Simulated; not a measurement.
# ZrIr3, r2SCAN: a self-consistent calculation at fixed positions

Program: an electronic-structure code (development build), plane waves with its own PAW datasets. The cell is a known structure type with other elements put in, at an estimated volume. It was generated, and needn't be a real material.

## Input

Lengths are in Å, energies in eV and positions fractional. Keys for the starting density, mixing and convergence are left out.

```yaml
crystal:
  lattice:
    - [3.64225151, 0.0, 0.0]
    - [0.0, 3.64225151, 0.0]
    - [0.0, 0.0, 3.64225151]
  atoms:
    - { symbol: Zr, position: [0.0, 0.0, 0.0] }
    - { symbol: Ir, position: [0.0, 0.5, 0.5] }
    - { symbol: Ir, position: [0.5, 0.0, 0.5] }
    - { symbol: Ir, position: [0.5, 0.5, 0.0] }
kpoints:
  mp_grid: { grid: [5, 5, 5], shift: [0.5, 0.5, 0.5] }
magnetization:
  spin_polarized: false
scf:
  occupations: { method: fermi_dirac, width: 0.0411 }
  lower_state_search: "off"
hamiltonian:
  pseudopotentials: { kind: paw }
  xc: r2scan
basis:
  ecutwfc: 500
```

## Result

- Free energy: -40040.0436 eV per cell, -10010.0109 eV per atom (its zero depends on the PAW datasets)
- Energy extrapolated to zero smearing: -40040.0306 eV per cell
- Valence electrons: 63
- k-points at the start of the run: 10
- Spin: not polarised

Electrons near each atom are the smooth valence density's integral over a sphere (radii in Å: Zr 1.40, Ir 1.40). The spheres may overlap, only waves up to 11 Å⁻¹ are summed, and the values aren't ionic charges.

| Atom | Electrons |
|---|---|
| Zr 1 | 11.37 |
| Ir 2 | 17.03 |
| Ir 3 | 17.03 |
| Ir 4 | 17.03 |

Long-wave Fourier components of the smooth valence density, as its integral over the cell times exp(-iG·r), in electrons:

| h k l | d, Å | Re | Im |
|---|---|---|---|
| 0 0 1 | 3.642 | -4.36 | 0.00 |
| 0 1 0 | 3.642 | -4.36 | 0.00 |
| 1 0 0 | 3.642 | -4.36 | 0.00 |
| 0 1 1 | 2.575 | -3.53 | 0.00 |
| 0 1 -1 | 2.575 | -3.53 | 0.00 |
| 1 0 1 | 2.575 | -3.53 | 0.00 |
| 1 0 -1 | 2.575 | -3.53 | 0.00 |
| 1 1 0 | 2.575 | -3.53 | 0.00 |
| 1 -1 0 | 2.575 | -3.53 | 0.00 |
| 1 1 1 | 2.103 | 22.1 | 0.00 |
| 1 1 -1 | 2.103 | 22.1 | 0.00 |
| 1 -1 1 | 2.103 | 22.1 | 0.00 |
| 1 -1 -1 | 2.103 | 22.1 | 0.00 |
| 0 0 2 | 1.821 | 16.7 | 0.00 |

This state isn't known to be the ground state.
